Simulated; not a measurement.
# Sb2Cd2Br2S4, a composed functional: a self-consistent calculation at fixed positions

Program: an electronic-structure code (development build), plane waves with its own PAW datasets. The cell is strained, with displaced atoms. It was generated, and needn't be a real material. It carries a charge of -1 e.

## Input

Lengths are in Å, energies in eV and positions fractional. Keys for the starting density, mixing and convergence are left out.

```yaml
crystal:
  lattice:
    - [0.019246, 4.00078, -0.02659]
    - [6.602814, -1.968717, -0.100151]
    - [0.360691, 0.066253, -9.16567]
  atoms:
    - { symbol: Sb, position: [0.257304, 0.564981, 0.307672] }
    - { symbol: Sb, position: [0.70032, 0.440719, 0.685667] }
    - { symbol: Cd, position: [0.93695, 0.976606, 0.014576] }
    - { symbol: Cd, position: [0.994646, 0.015491, 0.474023] }
    - { symbol: Br, position: [0.346552, 0.730549, 0.930817] }
    - { symbol: Br, position: [0.611573, 0.290212, 0.08538] }
    - { symbol: S, position: [0.303633, 0.686939, 0.570621] }
    - { symbol: S, position: [0.584947, 0.283921, 0.46229] }
    - { symbol: S, position: [0.903531, 0.84515, 0.284581] }
    - { symbol: S, position: [0.100826, 0.186706, 0.736381] }
kpoints:
  mp_grid: { grid: [4, 2, 1], shift: [0, 0, 0] }
magnetization:
  spin_polarized: false
scf:
  occupations: { method: fermi_dirac }
hamiltonian:
  pseudopotentials: { kind: paw }
  xc:
    exchange: pbe
    correlation: pbe
    exx: { coeff: 0.389, omega: 0.271 }
total_charge: -1
basis:
  ecutwfc: 420
```

## Result

The hybrid ran on the mesh above. Its free energy and density were then corrected to a 5×3×2 mesh, by adding the change that a PBE run showed between the two meshes.

- Free energy: -38680.6689 eV per cell, -3868.0669 eV per atom (its zero depends on the PAW datasets)
- Valence electrons: 109
- k-points at the start of the run: 6
- Spin: not polarised

Electrons near each atom are the smooth valence density's integral over a sphere (radii in Å: Sb 1.40, Cd 1.40, Br 1.40, S 1.32). The spheres may overlap, only waves up to 11 Å⁻¹ are summed, and the values aren't ionic charges.

| Atom | Electrons |
|---|---|
| Sb 1 | 12.89 |
| Sb 2 | 13.06 |
| Cd 3 | 18.60 |
| Cd 4 | 18.96 |
| Br 5 | 6.16 |
| Br 6 | 6.12 |
| S 7 | 5.37 |
| S 8 | 5.48 |
| S 9 | 5.63 |
| S 10 | 5.37 |

Long-wave Fourier components of the smooth valence density, as the integral over the cell of the density times exp(-iG·r), in electrons:

| h k l | d, Å | Re | Im |
|---|---|---|---|
| 0 0 1 | 9.158 | -10.9 | -4.41 |
| 0 1 0 | 6.603 | 11.4 | 0.63 |
| 0 1 1 | 5.505 | 17.6 | -0.62 |
| 0 1 -1 | 5.218 | -0.25 | 9.72 |
| 0 0 2 | 4.579 | 19.1 | 0.75 |
| 0 1 2 | 3.866 | 28.8 | 5.27 |
| 1 0 0 | 3.838 | 22.0 | 3.52 |
| 1 -1 0 | 3.819 | 23.6 | 3.73 |
| 0 1 -2 | 3.667 | 45.3 | -3.98 |
| 1 0 1 | 3.577 | -10.4 | 0.02 |
| 1 -1 -1 | 3.529 | -11.4 | 5.10 |
| 1 -1 1 | 3.521 | 10.8 | 0.58 |
| 1 0 -1 | 3.503 | 8.13 | 10.5 |
| 0 2 0 | 3.301 | 26.5 | 1.55 |

This state isn't known to be the ground state.
